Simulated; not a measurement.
# Ba2O6PrSb, PBE: a self-consistent calculation at fixed positions

Program: an electronic-structure code (development build), plane waves with its own PAW datasets. The cell is a known structure type with other elements put in, then strained and with its atoms displaced. It was generated, and needn't be a real material.

## Input

Lengths are in Å, energies in eV and positions fractional. Keys for the starting density, mixing and convergence are left out.

```yaml
crystal:
  lattice:
    - [-0.070712, 4.207381, 4.417677]
    - [4.373109, -0.007787, 4.354752]
    - [4.441824, 4.213171, -0.076502]
  atoms:
    - { symbol: Ba, position: [0.266028, 0.229166, 0.264309] }
    - { symbol: Ba, position: [0.747593, 0.728831, 0.759497] }
    - { symbol: O, position: [0.784522, 0.222174, 0.236017] }
    - { symbol: O, position: [0.242434, 0.76627, 0.232185] }
    - { symbol: O, position: [0.235056, 0.772498, 0.753901] }
    - { symbol: O, position: [0.786776, 0.223005, 0.760128] }
    - { symbol: O, position: [0.253302, 0.211516, 0.772825] }
    - { symbol: O, position: [0.761607, 0.776023, 0.224541] }
    - { symbol: Pr, position: [0.491551, 0.502627, 0.494952] }
    - { symbol: Sb, position: [0.999245, 0.004034, 0.98452] }
kpoints:
  mp_grid: { grid: [4, 4, 4], shift: [0.5, 0.5, 0.0] }
magnetization:
  spin_polarized: false
scf:
  occupations: { method: fermi_dirac }
  lower_state_search: "off"
hamiltonian:
  pseudopotentials: { kind: paw }
  xc: pbe
basis:
  ecutwfc: 420
```

## Result

- Free energy: -28732.4483 eV per cell, -2873.2448 eV per atom (its zero depends on the PAW datasets)
- Energy extrapolated to zero smearing: -28732.2120 eV per cell
- Valence electrons: 84
- k-points at the start of the run: 32
- Spin: not polarised

Electrons near each atom are the smooth valence density's integral over a sphere (radii in Å: Ba 1.40, O 0.95, Pr 1.40, Sb 1.40). The spheres may overlap, only waves up to 11 Å⁻¹ are summed, and the values aren't ionic charges.

| Atom | Electrons |
|---|---|
| Ba 1 | 7.33 |
| Ba 2 | 7.32 |
| O 3 | 5.64 |
| O 4 | 5.69 |
| O 5 | 5.66 |
| O 6 | 5.78 |
| O 7 | 5.66 |
| O 8 | 5.65 |
| Pr 9 | 10.60 |
| Sb 10 | 13.85 |

Long-wave Fourier components of the smooth valence density, as its integral over the cell times exp(-iG·r), in electrons:

| h k l | d, Å | Re | Im |
|---|---|---|---|
| 0 0 1 | 5.086 | 5.58 | 0.89 |
| 1 0 0 | 5.077 | 5.36 | -0.66 |
| 0 1 0 | 4.985 | 8.04 | 0.02 |
| 1 1 1 | 4.973 | 5.99 | 0.23 |
| 0 1 1 | 4.441 | 19.0 | 0.89 |
| 1 1 0 | 4.423 | 19.1 | -1.99 |
| 1 0 1 | 4.214 | 18.8 | 3.07 |
| 1 0 -1 | 3.184 | 13.6 | -0.17 |
| 1 2 1 | 3.086 | 13.1 | 1.42 |
| 1 -1 0 | 3.058 | 13.1 | 0.48 |
| 1 1 2 | 3.056 | 12.4 | 1.69 |
| 0 1 -1 | 3.056 | 13.0 | -0.41 |
| 2 1 1 | 3.046 | 12.6 | 2.11 |
| 0 1 2 | 2.687 | 2.20 | 1.04 |

This state isn't known to be the ground state.
